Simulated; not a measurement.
# Cl2F4H4Nd2, a composed functional: a self-consistent calculation at fixed positions

Program: an electronic-structure code (development build), plane waves with its own PAW datasets. The cell is a known structure type with other elements put in, then strained and with its atoms displaced. It was generated, and needn't be a real material.

## Input

Lengths are in Å, energies in eV and positions fractional. Keys for the starting density, mixing and convergence are left out.

```yaml
crystal:
  lattice:
    - [6.609882, 0.119767, 0.129056]
    - [0.074717, 3.925289, 0.112684]
    - [-2.726151, 0.130537, 6.413937]
  atoms:
    - { symbol: Cl, position: [0.233447, 0.784632, 0.442203] }
    - { symbol: Cl, position: [0.74849, 0.243156, 0.557509] }
    - { symbol: F, position: [0.566653, 0.744717, 0.16796] }
    - { symbol: F, position: [0.440301, 0.246339, 0.846178] }
    - { symbol: H, position: [0.692642, 0.742104, 0.300008] }
    - { symbol: H, position: [0.288223, 0.243703, 0.698235] }
    - { symbol: Nd, position: [0.30985, 0.254362, 0.138316] }
    - { symbol: Nd, position: [0.699705, 0.742355, 0.882366] }
    - { symbol: F, position: [0.096795, 0.751448, 0.919205] }
    - { symbol: F, position: [0.892996, 0.254482, 0.083] }
    - { symbol: H, position: [0.131846, 0.749956, 0.773331] }
    - { symbol: H, position: [0.883965, 0.251959, 0.231246] }
kpoints:
  mp_grid: { grid: [3, 5, 3], shift: [0.0, 0.0, 0.5] }
magnetization:
  spin_polarized: false
scf:
  occupations: { method: fermi_dirac }
  lower_state_search: standard
hamiltonian:
  pseudopotentials: { kind: paw }
  xc: { exchange: r2scan, correlation: pbe }
basis:
  ecutwfc: 500
```

## Result

- Free energy: -20157.0332 eV per cell, -1679.7528 eV per atom (its zero depends on the PAW datasets)
- Energy extrapolated to zero smearing: -20156.6195 eV per cell
- Valence electrons: 74
- k-points at the start of the run: 23
- Spin: not polarised

Electrons near each atom are the smooth valence density's integral over a sphere (radii in Å: Cl 1.28, F 0.96, H 0.66, Nd 1.40). The spheres may overlap, only waves up to 11 Å⁻¹ are summed, and the values aren't ionic charges.

| Atom | Electrons |
|---|---|
| Cl 1 | 6.23 |
| Cl 2 | 6.23 |
| F 3 | 6.89 |
| F 4 | 6.81 |
| H 5 | 0.95 |
| H 6 | 0.65 |
| Nd 7 | 11.57 |
| Nd 8 | 11.58 |
| F 9 | 6.82 |
| F 10 | 6.85 |
| H 11 | 0.69 |
| H 12 | 0.80 |

Long-wave Fourier components of the smooth valence density, as its integral over the cell times exp(-iG·r), in electrons:

| h k l | d, Å | Re | Im |
|---|---|---|---|
| 0 0 1 | 6.458 | 22.5 | -1.32 |
| 1 0 0 | 6.126 | -7.84 | 0.64 |
| 1 0 -1 | 5.618 | 5.40 | 0.48 |
| 0 1 0 | 3.919 | 0.41 | -0.19 |
| 1 0 1 | 3.792 | -6.90 | 1.75 |
| 1 0 -2 | 3.437 | 8.73 | 1.39 |
| 0 1 1 | 3.436 | -5.71 | 0.58 |
| 1 1 0 | 3.388 | -3.65 | 0.01 |
| 2 0 -1 | 3.285 | 1.01 | 0.83 |
| 0 1 -1 | 3.270 | 2.41 | 0.38 |
| 0 0 2 | 3.229 | 4.27 | 0.44 |
| 1 -1 0 | 3.221 | 3.89 | -2.25 |
| 1 1 -1 | 3.218 | -2.02 | 0.29 |
| 1 -1 -1 | 3.210 | 2.14 | 0.75 |

This state isn't known to be the ground state.
